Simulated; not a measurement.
# Cr2F4CoCl2O2H4, PBE: a self-consistent calculation at fixed positions

Program: an electronic-structure code (development build), plane waves with its own PAW datasets. The cell is a stack of two films. It was generated, and needn't be a real material.

## Input

Lengths are in Å, energies in eV and positions fractional. Keys for the starting density, mixing and convergence are left out.

```yaml
crystal:
  lattice:
    - [5.546434, -0.017656, -0.015231]
    - [-0.469474, 5.01854, -0.012842]
    - [-0.020127, -0.020287, 7.297023]
  atoms:
    - { symbol: Cr, position: [0.901775, 0.536654, 0.187239], spin: 3.0 }
    - { symbol: Cr, position: [0.418226, 0.064223, 0.200042], spin: 3.0 }
    - { symbol: F, position: [0.126583, 0.848689, 0.091642] }
    - { symbol: F, position: [0.203769, 0.35021, 0.277142] }
    - { symbol: F, position: [0.698179, 0.247202, 0.288162] }
    - { symbol: F, position: [0.629185, 0.759584, 0.093907] }
    - { symbol: Co, position: [0.789439, 0.789549, 0.568791], spin: 3.0 }
    - { symbol: Cl, position: [0.069301, 0.02005, 0.801322] }
    - { symbol: Cl, position: [0.575909, 0.564119, 0.84783] }
    - { symbol: O, position: [0.035796, 0.514528, 0.565951] }
    - { symbol: O, position: [0.53138, 0.995646, 0.558479] }
    - { symbol: H, position: [0.165828, 0.526948, 0.486022] }
    - { symbol: H, position: [0.011178, 0.363366, 0.640773] }
    - { symbol: H, position: [0.386435, 0.985772, 0.638676] }
    - { symbol: H, position: [0.555212, 0.154672, 0.477252] }
kpoints:
  mp_grid: { grid: [3, 4, 3], shift: [0.5, 0.0, 0.0] }
magnetization:
  spin_polarized: true
scf:
  occupations: { method: fermi_dirac }
hamiltonian:
  pseudopotentials: { kind: paw }
  xc: pbe
basis:
  ecutwfc: 420
```

## Result

- Free energy: -18472.0582 eV per cell, -1231.4705 eV per atom (its zero depends on the PAW datasets)
- Energy extrapolated to zero smearing: -18472.0125 eV per cell
- Valence electrons: 103
- k-points at the start of the run: 19
- Spin: collinear
- Total spin moment of the cell: about 5.0 μB

Electrons near each atom are the smooth valence density's integral over a sphere (radii in Å: Cr 1.40, F 0.96, Co 1.39, Cl 1.28, O 0.95, H 0.66). The spheres may overlap, only waves up to 11 Å⁻¹ are summed, and the values aren't ionic charges. The spin moments are the program's own, from other spheres that don't overlap.

| Atom | Electrons | Spin moment, μB |
|---|---|---|
| Cr 1 | 13.19 | 2.90 |
| Cr 2 | 13.40 | 2.85 |
| F 3 | 6.71 | 0.01 |
| F 4 | 6.71 | 0.01 |
| F 5 | 6.80 | 0.03 |
| F 6 | 6.69 | -0.06 |
| Co 7 | 16.43 | -2.04 |
| Cl 8 | 6.21 | -0.08 |
| Cl 9 | 6.19 | -0.15 |
| O 10 | 6.09 | 0.00 |
| O 11 | 6.01 | -0.01 |
| H 12 | 1.15 | 0.00 |
| H 13 | 1.11 | 0.00 |
| H 14 | 0.96 | 0.00 |
| H 15 | 0.99 | 0.00 |

Long-wave Fourier components of the smooth valence density, as its integral over the cell times exp(-iG·r), in electrons:

| h k l | d, Å | Re | Im |
|---|---|---|---|
| 0 0 1 | 7.297 | -4.74 | -21.1 |
| 1 0 0 | 5.521 | 2.91 | 14.8 |
| 0 1 0 | 5.017 | 3.82 | 13.7 |
| 1 0 -1 | 4.415 | 1.24 | -14.5 |
| 1 0 1 | 4.390 | -7.95 | -7.20 |
| 0 1 -1 | 4.145 | 11.9 | -3.93 |
| 0 1 1 | 4.123 | -14.4 | 3.74 |
| 1 -1 0 | 3.905 | -1.21 | -14.7 |
| 0 0 2 | 3.648 | -10.5 | -30.9 |
| 1 1 0 | 3.547 | -34.3 | -0.45 |
| 1 -1 1 | 3.443 | -11.3 | 11.5 |
| 1 -1 -1 | 3.443 | 12.2 | -30.1 |
| 1 1 -1 | 3.200 | 16.9 | -28.5 |
| 1 1 1 | 3.180 | 15.5 | -1.74 |

This state isn't known to be the ground state.
